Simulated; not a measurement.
# In2Na2, PBE: a self-consistent calculation at fixed positions

Program: an electronic-structure code (development build), plane waves with its own PAW datasets. The cell matches entry 1538895 of the Crystallography Open Database, at 1.044 times its volume per atom.

## Input

Lengths are in Å, energies in eV and positions fractional. Keys for the starting density, mixing and convergence are left out.

```yaml
crystal:
  lattice:
    - [0.0, 3.718782, 3.718782]
    - [3.718782, 0.0, 3.718782]
    - [3.718782, 3.718782, 0.0]
  atoms:
    - { symbol: In, position: [0.0, 0.0, 0.0] }
    - { symbol: In, position: [0.25, 0.25, 0.25] }
    - { symbol: Na, position: [0.5, 0.5, 0.5] }
    - { symbol: Na, position: [0.75, 0.75, 0.75] }
kpoints:
  mp_grid: { grid: [4, 4, 4], shift: [0.0, 0.0, 0.0] }
magnetization:
  spin_polarized: false
scf:
  occupations: { method: fermi_dirac }
  lower_state_search: "off"
hamiltonian:
  pseudopotentials: { kind: paw }
  xc: pbe
basis:
  ecutwfc: 420
```

## Result

- Free energy: -14168.9316 eV per cell, -3542.2329 eV per atom (its zero depends on the PAW datasets)
- Energy extrapolated to zero smearing: -14168.8909 eV per cell
- Valence electrons: 44
- k-points at the start of the run: 8
- Spin: not polarised

Electrons near each atom are the smooth valence density's integral over a sphere (radii in Å: In 1.40, Na 1.40). The spheres may overlap, only waves up to 11 Å⁻¹ are summed, and the values aren't ionic charges.

| Atom | Electrons |
|---|---|
| In 1 | 11.41 |
| In 2 | 11.41 |
| Na 3 | 8.28 |
| Na 4 | 8.28 |

Long-wave Fourier components of the smooth valence density, as its integral over the cell times exp(-iG·r), in electrons:

| h k l | d, Å | Re | Im |
|---|---|---|---|
| 0 0 1 | 4.294 | 2.26 | -2.26 |
| 0 1 0 | 4.294 | 2.26 | -2.26 |
| 1 0 0 | 4.294 | 2.26 | -2.26 |
| 1 1 1 | 4.294 | 2.26 | 2.26 |
| 0 1 -1 | 2.630 | 25.7 | 0.00 |
| 1 0 -1 | 2.630 | 25.7 | 0.00 |
| 1 1 2 | 2.630 | 25.7 | 0.00 |
| 1 -1 0 | 2.630 | 25.7 | 0.00 |
| 1 2 1 | 2.630 | 25.7 | 0.00 |
| 2 1 1 | 2.630 | 25.7 | 0.00 |
| 1 1 -1 | 2.243 | -0.28 | 0.28 |
| 1 2 0 | 2.243 | -0.28 | -0.28 |
| 2 1 0 | 2.243 | -0.28 | -0.28 |
| 2 2 1 | 2.243 | -0.28 | 0.28 |

This state isn't known to be the ground state.
